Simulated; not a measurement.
# Ba2Ti2O6, r2SCAN +U: a self-consistent calculation at fixed positions

Program: an electronic-structure code (development build), plane waves with its own PAW datasets. The cell matches entry 9015616 of the Crystallography Open Database, at 0.970 times its volume per atom.

## Input

Lengths are in Å, energies in eV and positions fractional. Keys for the starting density, mixing and convergence are left out.

```yaml
crystal:
  lattice:
    - [3.97337227, 3.96249478, 0.0]
    - [0.02171539, 3.97332278, 3.96248488]
    - [3.97337227, 0.010828, 3.96248488]
  atoms:
    - { symbol: Ba, position: [0.0, 0.0, 0.0] }
    - { symbol: Ba, position: [0.5, 0.5, 0.5] }
    - { symbol: Ti, position: [0.24235, 0.24235, 0.24235] }
    - { symbol: Ti, position: [0.74235, 0.74235, 0.74235] }
    - { symbol: O, position: [0.49965, 0.00915, 0.00915] }
    - { symbol: O, position: [0.99965, 0.50915, 0.50915] }
    - { symbol: O, position: [0.00915, 0.49965, 0.00915] }
    - { symbol: O, position: [0.50915, 0.99965, 0.50915] }
    - { symbol: O, position: [0.00915, 0.00915, 0.49965] }
    - { symbol: O, position: [0.50915, 0.50915, 0.99965] }
kpoints:
  mp_grid: { grid: [4, 4, 4], shift: [0.0, 0.0, 0.0] }
magnetization:
  spin_polarized: false
scf:
  occupations: { method: fermi_dirac }
hamiltonian:
  pseudopotentials: { kind: paw }
  xc: r2scan
  hubbard:
    projectors: all-electron-ortho-atomic
    sites: [{ species: Ti, l: d, u_eff: 3.93 }]
basis:
  ecutwfc: 500
```

## Result

- Free energy: -20360.7596 eV per cell, -2036.0760 eV per atom (its zero depends on the PAW datasets)
- Energy extrapolated to zero smearing: -20360.7596 eV per cell
- Valence electrons: 80
- k-points at the start of the run: 13
- Spin: not polarised

Electrons near each atom are the smooth valence density's integral over a sphere (radii in Å: Ba 1.40, Ti 1.40, O 0.95). The spheres may overlap, only waves up to 11 Å⁻¹ are summed, and the values aren't ionic charges.

| Atom | Electrons |
|---|---|
| Ba 1 | 7.47 |
| Ba 2 | 7.47 |
| Ti 3 | 12.00 |
| Ti 4 | 12.00 |
| O 5 | 5.80 |
| O 6 | 5.80 |
| O 7 | 5.80 |
| O 8 | 5.80 |
| O 9 | 5.80 |
| O 10 | 5.80 |

Eigenvalues of the Hubbard occupation matrices (for one spin):

- Ti 3 3d: 0.17 0.17 0.17 0.29 0.29
- Ti 4 3d: 0.17 0.17 0.17 0.29 0.29

Long-wave Fourier components of the smooth valence density, as its integral over the cell times exp(-iG·r), in electrons:

| h k l | d, Å | Re | Im |
|---|---|---|---|
| 1 0 1 | 3.962 | -16.9 | -1.72 |
| 1 1 0 | 3.962 | -16.9 | -1.72 |
| 0 1 1 | 3.962 | -16.9 | -1.72 |
| 1 1 2 | 2.806 | 10.7 | 4.67 |
| 1 2 1 | 2.806 | 10.7 | 4.67 |
| 2 1 1 | 2.806 | 10.7 | 4.67 |
| 0 1 -1 | 2.798 | 10.7 | 0.00 |
| 1 0 -1 | 2.798 | 10.7 | 0.00 |
| 1 -1 0 | 2.798 | 10.7 | 0.00 |
| 2 2 2 | 2.294 | 14.1 | -8.20 |
| 0 0 2 | 2.286 | 14.1 | -2.74 |
| 0 2 0 | 2.286 | 14.1 | -2.74 |
| 2 0 0 | 2.286 | 14.1 | -2.74 |
| 2 0 2 | 1.981 | 28.9 | -0.99 |

This state isn't known to be the ground state.
